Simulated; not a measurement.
# Sc2Co4, r2SCAN: a self-consistent calculation at fixed positions

Program: an electronic-structure code (development build), plane waves with its own PAW datasets. The cell is a known structure type with other elements put in, at an estimated volume. It was generated, and needn't be a real material.

## Input

Lengths are in Å, energies in eV and positions fractional. Keys for the starting density, mixing and convergence are left out.

```yaml
crystal:
  lattice:
    - [0.0, 3.459194, 3.459194]
    - [3.459194, 0.0, 3.459194]
    - [3.459194, 3.459194, 0.0]
  atoms:
    - { symbol: Sc, position: [0.0, 0.0, 0.0] }
    - { symbol: Sc, position: [0.25, 0.25, 0.25] }
    - { symbol: Co, position: [0.625, 0.625, 0.625] }
    - { symbol: Co, position: [0.125, 0.625, 0.625] }
    - { symbol: Co, position: [0.625, 0.625, 0.125] }
    - { symbol: Co, position: [0.625, 0.125, 0.625] }
kpoints:
  mp_grid: { grid: [5, 5, 5], shift: [0.0, 0.0, 0.0] }
magnetization:
  spin_polarized: false
scf:
  occupations: { method: fermi_dirac }
  lower_state_search: "off"
hamiltonian:
  pseudopotentials: { kind: paw }
  xc: r2scan
basis:
  ecutwfc: 500
```

## Result

- Free energy: -24808.1652 eV per cell, -4134.6942 eV per atom (its zero depends on the PAW datasets)
- Energy extrapolated to zero smearing: -24808.0373 eV per cell
- Valence electrons: 90
- k-points at the start of the run: 10
- Spin: not polarised

Electrons near each atom are the smooth valence density's integral over a sphere (radii in Å: Sc 1.40, Co 1.39). The spheres may overlap, only waves up to 11 Å⁻¹ are summed, and the values aren't ionic charges.

| Atom | Electrons |
|---|---|
| Sc 1 | 9.57 |
| Sc 2 | 9.57 |
| Co 3 | 17.00 |
| Co 4 | 17.00 |
| Co 5 | 17.00 |
| Co 6 | 17.00 |

Long-wave Fourier components of the smooth valence density, as its integral over the cell times exp(-iG·r), in electrons:

| h k l | d, Å | Re | Im |
|---|---|---|---|
| 0 0 1 | 3.994 | -12.4 | 12.4 |
| 0 1 0 | 3.994 | -12.4 | 12.4 |
| 1 0 0 | 3.994 | -12.4 | 12.4 |
| 1 1 1 | 3.994 | -12.4 | -12.4 |
| 0 1 -1 | 2.446 | 10.3 | 0.00 |
| 1 0 -1 | 2.446 | 10.3 | 0.00 |
| 1 1 2 | 2.446 | 10.3 | 0.00 |
| 1 2 1 | 2.446 | 10.3 | 0.00 |
| 1 -1 0 | 2.446 | 10.3 | 0.00 |
| 2 1 1 | 2.446 | 10.3 | 0.00 |
| 0 1 2 | 2.086 | 18.3 | 18.3 |
| 0 2 1 | 2.086 | 18.3 | 18.3 |
| 1 0 2 | 2.086 | 18.3 | 18.3 |
| 1 1 -1 | 2.086 | 18.3 | -18.3 |

This state isn't known to be the ground state.
